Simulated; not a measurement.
# Mo6Li2, LDA with spin-orbit coupling: a self-consistent calculation at fixed positions

Program: an electronic-structure code (development build), plane waves with its own PAW datasets. The cell is a known structure type with other elements put in, at an estimated volume. It was generated, and needn't be a real material.

## Input

Lengths are in Å, energies in eV and positions fractional. Keys for the starting density, mixing and convergence are left out.

```yaml
crystal:
  lattice:
    - [4.99569782, 0.0, 0.0]
    - [0.0, 4.99569782, 0.0]
    - [0.0, 0.0, 4.99569782]
  atoms:
    - { symbol: Mo, position: [0.25, 0.0, 0.5], spin: 2, spin_axis: [0.0, 0.0, 1.0] }
    - { symbol: Mo, position: [0.5, 0.75, 0.0], spin: 2, spin_axis: [0.0, 0.0, 1.0] }
    - { symbol: Mo, position: [0.75, 0.0, 0.5], spin: 2, spin_axis: [0.0, 0.0, 1.0] }
    - { symbol: Mo, position: [0.5, 0.25, 0.0], spin: 2, spin_axis: [0.0, 0.0, 1.0] }
    - { symbol: Mo, position: [0.0, 0.5, 0.75], spin: 2, spin_axis: [0.0, 0.0, 1.0] }
    - { symbol: Mo, position: [0.0, 0.5, 0.25], spin: 2, spin_axis: [0.0, 0.0, 1.0] }
    - { symbol: Li, position: [0.0, 0.0, 0.0] }
    - { symbol: Li, position: [0.5, 0.5, 0.5] }
kpoints:
  mp_grid: { grid: [4, 4, 4], shift: [0.0, 0.0, 0.0] }
magnetization:
  noncollinear: true
  spin_orbit: true
scf:
  occupations: { method: fermi_dirac }
hamiltonian:
  pseudopotentials: { kind: paw_fr }
  xc: lda
basis:
  ecutwfc: 420
```

## Result

- Free energy: -29463.6289 eV per cell, -3682.9536 eV per atom (its zero depends on the PAW datasets)
- Energy extrapolated to zero smearing: -29463.4659 eV per cell
- Valence electrons: 90
- k-points at the start of the run: 18
- Spin: spinor wavefunctions, with every site's spin moment under 0.01 μB

Electrons near each atom are the smooth valence density's integral over a sphere (radii in Å: Mo 1.40, Li 1.40). The spheres may overlap, only waves up to 11 Å⁻¹ are summed, and the values aren't ionic charges.

| Atom | Electrons |
|---|---|
| Mo 1 | 12.70 |
| Mo 2 | 12.70 |
| Mo 3 | 12.70 |
| Mo 4 | 12.70 |
| Mo 5 | 12.70 |
| Mo 6 | 12.70 |
| Li 7 | 3.38 |
| Li 8 | 3.38 |

Long-wave Fourier components of the smooth valence density, as its integral over the cell times exp(-iG·r), in electrons:

| h k l | d, Å | Re | Im |
|---|---|---|---|
| 0 1 1 | 3.533 | -13.7 | 0.00 |
| 0 1 -1 | 3.533 | -13.7 | 0.00 |
| 1 0 1 | 3.533 | -13.7 | 0.00 |
| 1 0 -1 | 3.533 | -13.7 | 0.00 |
| 1 1 0 | 3.533 | -13.7 | 0.00 |
| 1 -1 0 | 3.533 | -13.7 | 0.00 |
| 0 0 2 | 2.498 | 15.8 | 0.00 |
| 0 2 0 | 2.498 | 15.8 | 0.00 |
| 2 0 0 | 2.498 | 15.8 | 0.00 |
| 0 1 2 | 2.234 | 20.8 | 0.00 |
| 0 1 -2 | 2.234 | 20.8 | 0.00 |
| 0 2 1 | 2.234 | -20.8 | 0.00 |
| 0 2 -1 | 2.234 | -20.8 | 0.00 |
| 1 0 2 | 2.234 | -20.8 | 0.00 |

This state isn't known to be the ground state.
